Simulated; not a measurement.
# Dy2H6O6, PBE: a self-consistent calculation at fixed positions

Program: an electronic-structure code (development build), plane waves with its own PAW datasets. The cell is strained, with displaced atoms. It was generated, and needn't be a real material.

## Input

Lengths are in Å, energies in eV and positions fractional. Keys for the starting density, mixing and convergence are left out.

```yaml
crystal:
  lattice:
    - [6.194776, 0.002061, 0.011454]
    - [-3.095603, 5.380745, -0.06666]
    - [0.006518, -0.040037, 3.547189]
  atoms:
    - { symbol: Dy, position: [0.341425, 0.66839, 0.250392] }
    - { symbol: Dy, position: [0.655974, 0.330165, 0.737854] }
    - { symbol: H, position: [0.274327, 0.134829, 0.252973] }
    - { symbol: H, position: [0.142743, 0.287196, 0.74603] }
    - { symbol: H, position: [0.845888, 0.138466, 0.250969] }
    - { symbol: H, position: [0.705663, 0.836939, 0.765952] }
    - { symbol: H, position: [0.842176, 0.707237, 0.263054] }
    - { symbol: H, position: [0.16183, 0.86422, 0.75792] }
    - { symbol: O, position: [0.400533, 0.312231, 0.2496] }
    - { symbol: O, position: [0.100116, 0.409541, 0.745281] }
    - { symbol: O, position: [0.679054, 0.070932, 0.250653] }
    - { symbol: O, position: [0.609574, 0.696116, 0.749919] }
    - { symbol: O, position: [0.914937, 0.614145, 0.270365] }
    - { symbol: O, position: [0.313404, 0.921233, 0.743758] }
kpoints:
  mp_grid: { grid: [4, 4, 5], shift: [0.0, 0.0, 0.0] }
magnetization:
  spin_polarized: false
scf:
  occupations: { method: fermi_dirac }
  lower_state_search: "off"
hamiltonian:
  pseudopotentials: { kind: paw }
  xc: pbe
basis:
  ecutwfc: 420
```

## Result

- Free energy: -24710.1162 eV per cell, -1765.0083 eV per atom (its zero depends on the PAW datasets)
- Energy extrapolated to zero smearing: -24709.3373 eV per cell
- Valence electrons: 82
- k-points at the start of the run: 42
- Spin: not polarised

Electrons near each atom are the smooth valence density's integral over a sphere (radii in Å: Dy 1.40, H 0.66, O 0.95). The spheres may overlap, only waves up to 11 Å⁻¹ are summed, and the values aren't ionic charges.

| Atom | Electrons |
|---|---|
| Dy 1 | 17.89 |
| Dy 2 | 17.86 |
| H 3 | 1.02 |
| H 4 | 1.20 |
| H 5 | 1.26 |
| H 6 | 1.73 |
| H 7 | 1.29 |
| H 8 | 1.53 |
| O 9 | 5.87 |
| O 10 | 5.91 |
| O 11 | 5.94 |
| O 12 | 6.08 |
| O 13 | 5.92 |
| O 14 | 6.02 |

Long-wave Fourier components of the smooth valence density, as its integral over the cell times exp(-iG·r), in electrons:

| h k l | d, Å | Re | Im |
|---|---|---|---|
| 0 1 0 | 5.381 | -17.8 | 1.06 |
| 1 0 0 | 5.370 | -21.2 | -0.40 |
| 1 -1 0 | 5.367 | -17.0 | -0.21 |
| 0 0 1 | 3.546 | -2.08 | 0.06 |
| 1 1 0 | 3.105 | 13.3 | 1.34 |
| 1 -2 0 | 3.103 | 14.7 | -0.23 |
| 2 -1 0 | 3.097 | 15.3 | 0.63 |
| 0 1 -1 | 2.992 | -13.2 | 0.69 |
| 1 -1 1 | 2.979 | 14.9 | 1.28 |
| 1 0 -1 | 2.970 | 12.4 | -0.75 |
| 1 0 1 | 2.949 | -12.4 | -0.92 |
| 1 -1 -1 | 2.939 | -13.1 | 1.48 |
| 0 1 1 | 2.931 | 14.7 | 0.21 |
| 0 2 0 | 2.690 | -12.6 | 0.06 |

This state isn't known to be the ground state.
